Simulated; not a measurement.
# H4Pd4Al2O2Cl2, PBE: a self-consistent calculation at fixed positions

Program: an electronic-structure code (development build), plane waves with its own PAW datasets. The cell is a stack of two films. It was generated, and needn't be a real material.

## Input

Lengths are in Å, energies in eV and positions fractional. Keys for the starting density, mixing and convergence are left out.

```yaml
crystal:
  lattice:
    - [3.770027, -0.070282, -0.035721]
    - [-0.059277, 3.2246, -0.009751]
    - [-0.12563, -0.04066, 13.321272]
  atoms:
    - { symbol: H, position: [0.374719, 0.028443, 0.04007] }
    - { symbol: H, position: [0.878955, 0.519048, 0.144242] }
    - { symbol: H, position: [0.333207, 0.047237, 0.248936] }
    - { symbol: H, position: [0.8754, 0.576799, 0.347911] }
    - { symbol: Pd, position: [0.82454, 0.084348, 0.040394] }
    - { symbol: Pd, position: [0.38723, 0.551129, 0.142899] }
    - { symbol: Pd, position: [0.903216, 0.097631, 0.261933] }
    - { symbol: Pd, position: [0.374144, 0.564914, 0.352045] }
    - { symbol: Al, position: [0.239207, 0.376956, 0.747259] }
    - { symbol: Al, position: [0.720216, 0.825132, 0.662362] }
    - { symbol: O, position: [0.205633, 0.826868, 0.653662] }
    - { symbol: O, position: [0.751552, 0.368574, 0.734005] }
    - { symbol: Cl, position: [0.205073, 0.879295, 0.879051] }
    - { symbol: Cl, position: [0.674048, 0.339327, 0.520453] }
kpoints:
  mp_grid: { grid: [5, 6, 2], shift: [0.5, 0.0, 0.0] }
magnetization:
  spin_polarized: false
scf:
  occupations: { method: fermi_dirac }
  lower_state_search: "off"
hamiltonian:
  pseudopotentials: { kind: paw }
  xc: pbe
basis:
  ecutwfc: 420
```

## Result

- Free energy: -32328.9303 eV per cell, -2309.2093 eV per atom (its zero depends on the PAW datasets)
- Energy extrapolated to zero smearing: -32328.8918 eV per cell
- Valence electrons: 108
- k-points at the start of the run: 32
- Spin: not polarised

Electrons near each atom are the smooth valence density's integral over a sphere (radii in Å: H 0.66, Pd 1.40, Al 1.40, O 0.95, Cl 1.28). The spheres may overlap, only waves up to 11 Å⁻¹ are summed, and the values aren't ionic charges.

| Atom | Electrons |
|---|---|
| H 1 | 0.65 |
| H 2 | 0.62 |
| H 3 | 0.66 |
| H 4 | 0.64 |
| Pd 5 | 17.34 |
| Pd 6 | 17.38 |
| Pd 7 | 17.49 |
| Pd 8 | 17.36 |
| Al 9 | 3.16 |
| Al 10 | 3.58 |
| O 11 | 5.82 |
| O 12 | 5.92 |
| Cl 13 | 6.29 |
| Cl 14 | 6.28 |

Long-wave Fourier components of the smooth valence density, as its integral over the cell times exp(-iG·r), in electrons:

| h k l | d, Å | Re | Im |
|---|---|---|---|
| 0 0 1 | 13.319 | 9.88 | -31.3 |
| 0 0 2 | 6.660 | -15.0 | -10.0 |
| 0 0 3 | 4.440 | 14.9 | -6.59 |
| 1 0 0 | 3.768 | -1.89 | 1.11 |
| 1 0 -1 | 3.644 | 8.12 | 1.31 |
| 1 0 1 | 3.607 | 3.60 | 9.96 |
| 0 0 4 | 3.330 | -2.76 | -12.8 |
| 1 0 -2 | 3.306 | -9.87 | 7.26 |
| 1 0 2 | 3.253 | 3.35 | 7.71 |
| 0 1 0 | 3.223 | -2.70 | -4.26 |
| 0 1 -1 | 3.137 | 15.2 | -8.95 |
| 0 1 1 | 3.128 | 9.29 | 2.22 |
| 0 1 -2 | 2.909 | 8.50 | 0.16 |
| 1 0 -3 | 2.900 | 6.30 | -7.37 |

This state isn't known to be the ground state.
